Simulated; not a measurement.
# Ba6Ge2O2, a composed functional: a self-consistent calculation at fixed positions

Program: an electronic-structure code (development build), plane waves with its own PAW datasets. The cell is a slab in vacuum. It was generated, and needn't be a real material.

## Input

Lengths are in Å, energies in eV and positions fractional. Keys for the starting density, mixing and convergence are left out.

```yaml
crystal:
  lattice:
    - [5.524822, 0.0, 0.0]
    - [-0.103174, -5.444776, 0.0]
    - [0.0, 0.0, 25.29401199]
  atoms:
    - { symbol: Ba, position: [0.053204, 0.959274, 0.44849989] }
    - { symbol: Ba, position: [0.058459, 0.056501, 0.66395209] }
    - { symbol: Ba, position: [0.013104, 0.502498, 0.33604792] }
    - { symbol: Ba, position: [0.017853, 0.479559, 0.54023318] }
    - { symbol: Ba, position: [0.454256, 0.968292, 0.350328] }
    - { symbol: Ba, position: [0.513472, 0.89504, 0.55124481] }
    - { symbol: Ge, position: [0.571945, 0.458098, 0.45122223] }
    - { symbol: Ge, position: [0.534181, 0.50118, 0.66117026] }
    - { symbol: O, position: [0.020895, 0.978632, 0.36069933] }
    - { symbol: O, position: [0.003433, 0.959524, 0.54466163] }
kpoints:
  mp_grid: { grid: [3, 4, 1], shift: [0.0, 0.5, 0.0] }
magnetization:
  spin_polarized: false
scf:
  occupations: { method: methfessel_paxton, width: 0.0527 }
  lower_state_search: "off"
hamiltonian:
  pseudopotentials: { kind: paw }
  xc: { exchange: r2scan, correlation: pbe }
efield:
  axis: 3
  dipole_correction: true
  amplitude: -0.199
basis:
  ecutwfc: 500
```

## Result

- Free energy: -45530.4315 eV per cell, -4553.0431 eV per atom (its zero depends on the PAW datasets)
- Energy extrapolated to zero smearing: -45530.4329 eV per cell
- Valence electrons: 100
- k-points at the start of the run: 6
- Spin: not polarised

Electrons near each atom are the smooth valence density's integral over a sphere (radii in Å: Ba 1.40, Ge 1.40, O 0.95). The spheres may overlap, only waves up to 11 Å⁻¹ are summed, and the values aren't ionic charges.

| Atom | Electrons |
|---|---|
| Ba 1 | 7.56 |
| Ba 2 | 7.29 |
| Ba 3 | 7.35 |
| Ba 4 | 7.40 |
| Ba 5 | 7.42 |
| Ba 6 | 7.38 |
| Ge 7 | 12.73 |
| Ge 8 | 12.58 |
| O 9 | 5.72 |
| O 10 | 5.66 |

Long-wave Fourier components of the smooth valence density, as its integral over the cell times exp(-iG·r), in electrons:

| h k l | d, Å | Re | Im |
|---|---|---|---|
| 0 0 1 | 25.294 | -74.3 | -0.71 |
| 0 0 2 | 12.647 | 20.7 | 2.62 |
| 0 0 3 | 8.431 | 15.5 | -4.83 |
| 0 0 4 | 6.324 | -13.0 | 4.53 |
| 1 0 0 | 5.524 | 0.47 | -0.04 |
| 0 1 0 | 5.445 | -2.27 | 3.16 |
| 1 0 1 | 5.397 | -2.73 | -8.40 |
| 1 0 -1 | 5.397 | 0.98 | 6.27 |
| 0 1 1 | 5.323 | 2.48 | -9.21 |
| 0 1 -1 | 5.323 | -0.85 | 2.89 |
| 1 0 2 | 5.062 | 3.09 | 9.03 |
| 1 0 -2 | 5.062 | 0.32 | -2.61 |
| 0 0 5 | 5.059 | -10.4 | -0.28 |
| 0 1 2 | 5.001 | 0.94 | 8.39 |

This state isn't known to be the ground state.
